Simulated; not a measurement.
# Ge6As6, PBE: a self-consistent calculation at fixed positions

Program: an electronic-structure code (development build), plane waves with its own PAW datasets. The cell is a known structure type with other elements put in, then strained and with its atoms displaced. It was generated, and needn't be a real material.

## Input

Lengths are in Å, energies in eV and positions fractional. Keys for the starting density, mixing and convergence are left out.

```yaml
crystal:
  lattice:
    - [0.005936, 3.68742, 0.005779]
    - [7.727859, -1.831298, 0.013506]
    - [1.80396, -0.011414, -9.197545]
  atoms:
    - { symbol: Ge, position: [0.110814, 0.148825, 0.922613] }
    - { symbol: Ge, position: [0.905344, 0.857035, 0.088531] }
    - { symbol: Ge, position: [0.602368, 0.257612, 0.582706] }
    - { symbol: Ge, position: [0.348984, 0.76489, 0.416377] }
    - { symbol: Ge, position: [0.752994, 0.470054, 0.713371] }
    - { symbol: Ge, position: [0.224536, 0.50336, 0.294593] }
    - { symbol: As, position: [0.677102, 0.303715, 0.333194] }
    - { symbol: As, position: [0.401808, 0.698469, 0.686928] }
    - { symbol: As, position: [0.631595, 0.318992, 0.952627] }
    - { symbol: As, position: [0.301468, 0.666926, 0.068864] }
    - { symbol: As, position: [0.045628, 0.088757, 0.657251] }
    - { symbol: As, position: [0.934107, 0.928385, 0.336733] }
kpoints:
  mp_grid: { grid: [5, 3, 2], shift: [0.0, 0.0, 0.0] }
magnetization:
  spin_polarized: false
scf:
  occupations: { method: fermi_dirac }
  lower_state_search: "off"
hamiltonian:
  pseudopotentials: { kind: paw }
  xc: pbe
basis:
  ecutwfc: 420
```

## Result

- Free energy: -54903.8341 eV per cell, -4575.3195 eV per atom (its zero depends on the PAW datasets)
- Energy extrapolated to zero smearing: -54903.8274 eV per cell
- Valence electrons: 174
- k-points at the start of the run: 16
- Spin: not polarised

Electrons near each atom are the smooth valence density's integral over a sphere (radii in Å: Ge 1.40, As 1.40). The spheres may overlap, only waves up to 11 Å⁻¹ are summed, and the values aren't ionic charges.

| Atom | Electrons |
|---|---|
| Ge 1 | 13.25 |
| Ge 2 | 13.12 |
| Ge 3 | 13.56 |
| Ge 4 | 13.30 |
| Ge 5 | 13.27 |
| Ge 6 | 13.36 |
| As 7 | 14.27 |
| As 8 | 14.00 |
| As 9 | 14.39 |
| As 10 | 14.30 |
| As 11 | 14.25 |
| As 12 | 14.30 |

Long-wave Fourier components of the smooth valence density, as its integral over the cell times exp(-iG·r), in electrons:

| h k l | d, Å | Re | Im |
|---|---|---|---|
| 0 0 1 | 9.201 | -8.01 | -1.97 |
| 0 1 0 | 7.589 | -6.86 | -4.27 |
| 0 1 1 | 6.493 | 20.6 | -0.09 |
| 0 1 -1 | 5.374 | -22.0 | 2.33 |
| 0 0 2 | 4.601 | -4.23 | -0.71 |
| 0 1 2 | 4.315 | 30.7 | -3.38 |
| 0 2 0 | 3.795 | -25.3 | 4.49 |
| 0 2 1 | 3.770 | 26.1 | -7.25 |
| 0 1 -2 | 3.639 | -1.79 | -4.57 |
| 1 0 0 | 3.586 | -0.04 | -0.46 |
| 1 -1 0 | 3.580 | 0.43 | -0.69 |
| 1 -1 -1 | 3.392 | 3.03 | -7.50 |
| 1 0 1 | 3.390 | 3.76 | -11.1 |
| 1 0 -1 | 3.295 | 17.8 | 4.39 |

This state isn't known to be the ground state.
